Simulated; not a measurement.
# PdPrSn, a composed functional: a self-consistent calculation at fixed positions

Program: an electronic-structure code (development build), plane waves with its own PAW datasets. The cell is a known structure type with other elements put in, at an estimated volume. It was generated, and needn't be a real material.

## Input

Lengths are in Å, energies in eV and positions fractional. Keys for the starting density, mixing and convergence are left out.

```yaml
crystal:
  lattice:
    - [0.0, 3.310598, 3.310598]
    - [3.310598, 0.0, 3.310598]
    - [3.310598, 3.310598, 0.0]
  atoms:
    - { symbol: Pd, position: [0.25, 0.25, 0.25] }
    - { symbol: Pr, position: [0.5, 0.5, 0.5] }
    - { symbol: Sn, position: [0.0, 0.0, 0.0] }
kpoints:
  mp_grid: { grid: [3, 3, 3], shift: [0, 0, 0] }
magnetization:
  spin_polarized: false
scf:
  occupations: { method: fermi_dirac }
hamiltonian:
  pseudopotentials: { kind: paw }
  xc:
    exchange: pbe
    correlation: pbe
    exx: [{ coeff: 0.356, omega: 0.434 }, { coeff: 0.109 }]
basis:
  ecutwfc: 420
```

## Result

The hybrid ran on the mesh above. Its free energy and density were then corrected to a 5×5×5 mesh, by adding the change that a PBE run showed between the two meshes.

- Free energy: -19945.5904 eV per cell, -6648.5301 eV per atom (its zero depends on the PAW datasets)
- Valence electrons: 45
- Spin: not polarised

Electrons near each atom are the smooth valence density's integral over a sphere (radii in Å: Pd 1.40, Pr 1.40, Sn 1.40). The spheres may overlap, only waves up to 11 Å⁻¹ are summed, and the values aren't ionic charges.

| Atom | Electrons |
|---|---|
| Pd 1 | 17.54 |
| Pr 2 | 10.44 |
| Sn 3 | 12.34 |

Long-wave Fourier components of the smooth valence density, as the integral over the cell of the density times exp(-iG·r), in electrons:

| h k l | d, Å | Re | Im |
|---|---|---|---|
| 0 0 1 | 3.823 | 2.38 | -13.7 |
| 0 1 0 | 3.823 | 2.38 | -13.7 |
| 1 0 0 | 3.823 | 2.42 | -13.8 |
| 1 1 1 | 3.823 | 2.38 | 13.7 |
| 0 1 1 | 3.311 | 2.57 | -0.01 |
| 1 0 1 | 3.311 | 2.57 | 0.01 |
| 1 1 0 | 3.311 | 2.57 | 0.01 |
| 1 2 1 | 2.341 | 19.0 | 0.00 |
| 2 1 1 | 2.341 | 19.1 | -0.01 |
| 0 1 -1 | 2.341 | 19.0 | 0.00 |
| 1 0 -1 | 2.341 | 19.1 | -0.01 |
| 1 1 2 | 2.341 | 19.0 | 0.00 |
| 1 -1 0 | 2.341 | 19.1 | -0.01 |
| 0 1 2 | 1.996 | 2.81 | 7.30 |

A later search on this cell and these settings reached a state 115 meV per atom lower, so the state above isn't the ground state. Spin polarisation was switched off, and a magnetic state may lie much lower.
